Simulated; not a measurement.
# I6Cs2Pt, LDA: a self-consistent calculation at fixed positions

Program: an electronic-structure code (development build), plane waves with its own PAW datasets. The cell is strained, with displaced atoms. It was generated, and needn't be a real material.

## Input

Lengths are in Å, energies in eV and positions fractional. Keys for the starting density, mixing and convergence are left out.

```yaml
crystal:
  lattice:
    - [0.009934, 5.462885, 5.54427]
    - [5.759045, -0.114099, 5.668303]
    - [5.695532, 5.523405, -0.050586]
  atoms:
    - { symbol: I, position: [0.784589, 0.22023, 0.248512] }
    - { symbol: I, position: [0.240898, 0.788909, 0.254807] }
    - { symbol: I, position: [0.209715, 0.776318, 0.785447] }
    - { symbol: I, position: [0.770875, 0.233438, 0.777587] }
    - { symbol: I, position: [0.230748, 0.212366, 0.792581] }
    - { symbol: I, position: [0.787896, 0.763019, 0.227678] }
    - { symbol: Cs, position: [0.253682, 0.244832, 0.241097] }
    - { symbol: Cs, position: [0.735648, 0.752902, 0.759372] }
    - { symbol: Pt, position: [0.020108, 0.95682, 0.009314] }
kpoints:
  mp_grid: { grid: [3, 3, 3], shift: [0.5, 0.5, 0.0] }
magnetization:
  spin_polarized: false
scf:
  occupations: { method: fermi_dirac, width: 0.0129 }
  lower_state_search: "off"
hamiltonian:
  pseudopotentials: { kind: paw }
  xc: lda
basis:
  ecutwfc: 420
```

## Result

- Free energy: -67395.8158 eV per cell, -7488.4240 eV per atom (its zero depends on the PAW datasets)
- Energy extrapolated to zero smearing: -67395.8158 eV per cell
- Valence electrons: 138
- k-points at the start of the run: 14
- Spin: not polarised

Electrons near each atom are the smooth valence density's integral over a sphere (radii in Å: I 1.40, Cs 1.40, Pt 1.40). The spheres may overlap, only waves up to 11 Å⁻¹ are summed, and the values aren't ionic charges.

| Atom | Electrons |
|---|---|
| I 1 | 15.08 |
| I 2 | 15.11 |
| I 3 | 15.32 |
| I 4 | 15.09 |
| I 5 | 15.13 |
| I 6 | 15.25 |
| Cs 7 | 6.67 |
| Cs 8 | 6.67 |
| Pt 9 | 17.40 |

Long-wave Fourier components of the smooth valence density, as the integral over the cell of the density times exp(-iG·r), in electrons:

| h k l | d, Å | Re | Im |
|---|---|---|---|
| 0 1 0 | 6.622 | 31.0 | 4.24 |
| 0 0 1 | 6.524 | 28.4 | -1.95 |
| 1 1 1 | 6.442 | 20.9 | 0.99 |
| 1 0 0 | 6.428 | 30.1 | -2.28 |
| 0 1 1 | 5.722 | 31.9 | 1.35 |
| 1 1 0 | 5.629 | 32.5 | -1.03 |
| 1 0 1 | 5.548 | 31.2 | -5.30 |
| 1 2 1 | 4.038 | -2.84 | -0.73 |
| 0 1 -1 | 4.014 | -0.72 | 3.26 |
| 1 -1 0 | 4.002 | -0.75 | -9.22 |
| 1 0 -1 | 3.987 | 0.85 | -2.00 |
| 1 1 2 | 3.965 | -0.73 | 10.1 |
| 2 1 1 | 3.891 | -0.88 | 7.06 |
| 0 2 1 | 3.467 | 8.24 | 5.25 |

This state isn't known to be the ground state.
